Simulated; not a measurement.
# AgZn, r2SCAN: a self-consistent calculation at fixed positions

Program: an electronic-structure code (development build), plane waves with its own PAW datasets. The cell is strained, with displaced atoms. It was generated, and needn't be a real material.

## Input

Lengths are in Å, energies in eV and positions fractional. Keys for the starting density, mixing and convergence are left out.

```yaml
crystal:
  lattice:
    - [3.195611, 0.032112, -0.062916]
    - [0.032112, 3.071759, -0.047227]
    - [-0.062916, -0.047227, 3.131745]
  atoms:
    - { symbol: Ag, position: [0.994467, 0.006064, 0.038963] }
    - { symbol: Zn, position: [0.476582, 0.488969, 0.49848] }
kpoints:
  mp_grid: { grid: [6, 6, 6], shift: [0.5, 0.0, 0.5] }
magnetization:
  spin_polarized: false
scf:
  occupations: { method: fermi_dirac }
  lower_state_search: "off"
hamiltonian:
  pseudopotentials: { kind: paw }
  xc: r2scan
basis:
  ecutwfc: 500
```

## Result

- Free energy: -10929.6197 eV per cell, -5464.8099 eV per atom (its zero depends on the PAW datasets)
- Energy extrapolated to zero smearing: -10929.6117 eV per cell
- Valence electrons: 31
- k-points at the start of the run: 108
- Spin: not polarised

Electrons near each atom are the smooth valence density's integral over a sphere (radii in Å: Ag 1.40, Zn 1.40). The spheres may overlap, only waves up to 11 Å⁻¹ are summed, and the values aren't ionic charges.

| Atom | Electrons |
|---|---|
| Ag 1 | 18.22 |
| Zn 2 | 11.38 |

Long-wave Fourier components of the smooth valence density, as its integral over the cell times exp(-iG·r), in electrons:

| h k l | d, Å | Re | Im |
|---|---|---|---|
| 1 0 0 | 3.193 | 4.56 | -0.83 |
| 0 0 1 | 3.129 | 3.99 | -3.26 |
| 0 1 0 | 3.070 | 4.31 | -1.09 |
| 1 0 -1 | 2.280 | 16.4 | 3.67 |
| 1 1 0 | 2.235 | 16.4 | 1.46 |
| 0 1 -1 | 2.225 | 16.3 | 2.37 |
| 1 0 1 | 2.192 | 15.9 | -0.88 |
| 1 -1 0 | 2.192 | 16.2 | 1.21 |
| 0 1 1 | 2.159 | 15.6 | -2.03 |
| 1 1 -1 | 1.863 | 1.42 | 0.56 |
| 1 -1 -1 | 1.800 | 0.95 | 1.83 |
| 1 -1 1 | 1.790 | 1.18 | -1.72 |
| 1 1 1 | 1.778 | 1.15 | -3.02 |
| 2 0 0 | 1.597 | 10.7 | 1.92 |

This state isn't known to be the ground state.
